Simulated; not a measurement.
# Tl2Hg2Cl2O4, PBE: a self-consistent calculation at fixed positions

Program: an electronic-structure code (development build), plane waves with its own PAW datasets. The cell is a known structure type with other elements put in, then strained and with its atoms displaced. It was generated, and needn't be a real material.

## Input

Lengths are in Å, energies in eV and positions fractional. Keys for the starting density, mixing and convergence are left out.

```yaml
crystal:
  lattice:
    - [-5.71072, -0.009736, 0.103813]
    - [-0.009646, -5.393208, -0.080166]
    - [2.740745, 0.094201, 6.069077]
  atoms:
    - { symbol: Tl, position: [0.384291, 0.739048, 0.771143], spin: 0.1 }
    - { symbol: Tl, position: [0.610639, 0.249298, 0.238194], spin: 0.1 }
    - { symbol: Hg, position: [0.082706, 0.747255, 0.178315], spin: 0.1 }
    - { symbol: Hg, position: [0.906699, 0.260232, 0.816667], spin: 0.1 }
    - { symbol: Cl, position: [0.764825, 0.742634, 0.512687], spin: 0.1 }
    - { symbol: Cl, position: [0.249059, 0.243693, 0.503109], spin: 0.1 }
    - { symbol: O, position: [0.769701, 0.99286, 0.004279], spin: 0.1 }
    - { symbol: O, position: [0.235309, 0.501659, 0.98156], spin: 0.1 }
    - { symbol: O, position: [0.239331, 0.005975, 0.998391], spin: 0.1 }
    - { symbol: O, position: [0.757147, 0.48838, 0.002422], spin: 0.1 }
kpoints:
  mp_grid: { grid: [4, 4, 3], shift: [0.5, 0.5, 0.0] }
magnetization:
  spin_polarized: true
scf:
  occupations: { method: fermi_dirac, width: 0.0762 }
hamiltonian:
  pseudopotentials: { kind: paw }
  xc: pbe
basis:
  ecutwfc: 420
total_charge: 1.0
```

## Result

- Free energy: -54942.5265 eV per cell, -5494.2526 eV per atom (its zero depends on the PAW datasets)
- Energy extrapolated to zero smearing: -54942.4754 eV per cell
- Valence electrons: 103
- k-points at the start of the run: 24
- Spin: collinear
- Total spin moment of the cell: about 0.5 μB

Electrons near each atom are the smooth valence density's integral over a sphere (radii in Å: Tl 1.40, Hg 1.40, Cl 1.28, O 0.95). The spheres may overlap, only waves up to 11 Å⁻¹ are summed, and the values aren't ionic charges. The spin moments are the program's own, from other spheres that don't overlap.

| Atom | Electrons | Spin moment, μB |
|---|---|---|
| Tl 1 | 10.96 | 0.00 |
| Tl 2 | 10.93 | 0.00 |
| Hg 3 | 18.44 | 0.02 |
| Hg 4 | 18.47 | 0.02 |
| Cl 5 | 6.02 | 0.00 |
| Cl 6 | 6.02 | -0.01 |
| O 7 | 5.43 | 0.06 |
| O 8 | 5.46 | 0.14 |
| O 9 | 5.42 | 0.21 |
| O 10 | 5.46 | 0.02 |

Long-wave Fourier components of the smooth valence density, as its integral over the cell times exp(-iG·r), in electrons:

| h k l | d, Å | Re | Im |
|---|---|---|---|
| 0 0 1 | 6.116 | 27.6 | 1.22 |
| 0 1 0 | 5.391 | -2.07 | -0.31 |
| 1 0 0 | 5.247 | 15.4 | 0.67 |
| 1 0 -1 | 5.101 | 13.8 | -0.20 |
| 0 1 -1 | 4.105 | -10.1 | 2.62 |
| 0 1 1 | 3.986 | 8.98 | -1.20 |
| 1 -1 0 | 3.777 | -17.4 | -1.54 |
| 1 1 0 | 3.744 | 16.7 | 0.71 |
| 1 1 -1 | 3.736 | -18.1 | -0.34 |
| 1 -1 -1 | 3.676 | 18.3 | 1.03 |
| 1 0 1 | 3.377 | 7.22 | -0.19 |
| 1 0 -2 | 3.261 | 4.93 | 0.71 |
| 0 0 2 | 3.058 | -5.29 | 0.33 |
| 1 -1 1 | 2.891 | -41.4 | -0.39 |

This state isn't known to be the ground state.
